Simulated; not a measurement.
# NbO6Ba2Tb, revPBE: a self-consistent calculation at fixed positions

Program: an electronic-structure code (development build), plane waves with its own PAW datasets. The cell is a slab in vacuum. It was generated, and needn't be a real material.

## Input

Lengths are in Å, energies in eV and positions fractional. Keys for the starting density, mixing and convergence are left out.

```yaml
crystal:
  lattice:
    - [6.049379, 0.0, 0.0]
    - [-0.222676, -6.158012, 0.0]
    - [0.0, 0.0, 14.30564]
  atoms:
    - { symbol: Nb, position: [0.922603, 0.911324, 0.250479], spin: 1.0 }
    - { symbol: O, position: [0.63683, 0.68019, 0.247231] }
    - { symbol: O, position: [0.101379, 0.656196, 0.237768] }
    - { symbol: O, position: [0.141186, 0.126074, 0.245155] }
    - { symbol: O, position: [0.701333, 0.149769, 0.232203] }
    - { symbol: Ba, position: [0.380998, 0.897362, 0.095356] }
    - { symbol: Ba, position: [0.877461, 0.364929, 0.082428] }
    - { symbol: O, position: [0.392225, 0.414269, 0.064358] }
    - { symbol: O, position: [0.865608, 0.907955, 0.077904] }
    - { symbol: Tb, position: [0.379794, 0.39137, 0.237381], spin: -6.0 }
kpoints:
  mp_grid: { grid: [3, 3, 1], shift: [0.5, 0.5, 0.0] }
magnetization:
  spin_polarized: true
scf:
  occupations: { method: fermi_dirac }
hamiltonian:
  pseudopotentials: { kind: paw }
  xc: revpbe
basis:
  ecutwfc: 420
```

## Result

- Free energy: -29843.0278 eV per cell, -2984.3028 eV per atom (its zero depends on the PAW datasets)
- Energy extrapolated to zero smearing: -29842.9839 eV per cell
- Valence electrons: 88
- k-points at the start of the run: 5
- Spin: collinear
- Total spin moment of the cell: about -6.0 μB

Electrons near each atom are the smooth valence density's integral over a sphere (radii in Å: Nb 1.40, O 0.95, Ba 1.40, Tb 1.40). The spheres may overlap, only waves up to 11 Å⁻¹ are summed, and the values aren't ionic charges. The spin moments are the program's own, from other spheres that don't overlap.

| Atom | Electrons | Spin moment, μB |
|---|---|---|
| Nb 1 | 11.64 | 0.00 |
| O 2 | 5.56 | -0.04 |
| O 3 | 5.65 | -0.01 |
| O 4 | 5.79 | -0.01 |
| O 5 | 5.62 | -0.01 |
| Ba 6 | 7.31 | 0.00 |
| Ba 7 | 7.32 | 0.00 |
| O 8 | 5.48 | 0.00 |
| O 9 | 5.45 | 0.00 |
| Tb 10 | 16.75 | -5.74 |

Long-wave Fourier components of the smooth valence density, as its integral over the cell times exp(-iG·r), in electrons:

| h k l | d, Å | Re | Im |
|---|---|---|---|
| 0 0 1 | 14.306 | 29.6 | -69.9 |
| 0 0 2 | 7.153 | -36.8 | -28.9 |
| 0 1 0 | 6.158 | -1.08 | -4.20 |
| 1 0 0 | 6.045 | -0.67 | -3.24 |
| 0 1 1 | 5.656 | -3.64 | -1.37 |
| 0 1 -1 | 5.656 | 2.60 | -2.75 |
| 1 0 1 | 5.569 | -4.96 | 0.32 |
| 1 0 -1 | 5.569 | 2.23 | -0.08 |
| 0 0 3 | 4.769 | -6.11 | 22.6 |
| 0 1 2 | 4.667 | -1.20 | 1.63 |
| 0 1 -2 | 4.667 | 2.73 | 1.74 |
| 1 0 2 | 4.617 | -0.90 | 6.03 |
| 1 0 -2 | 4.617 | -0.12 | 2.51 |
| 1 -1 0 | 4.394 | 23.0 | 3.35 |

This state isn't known to be the ground state. An open f shell has many self-consistent states, and a run often ends in a higher one.
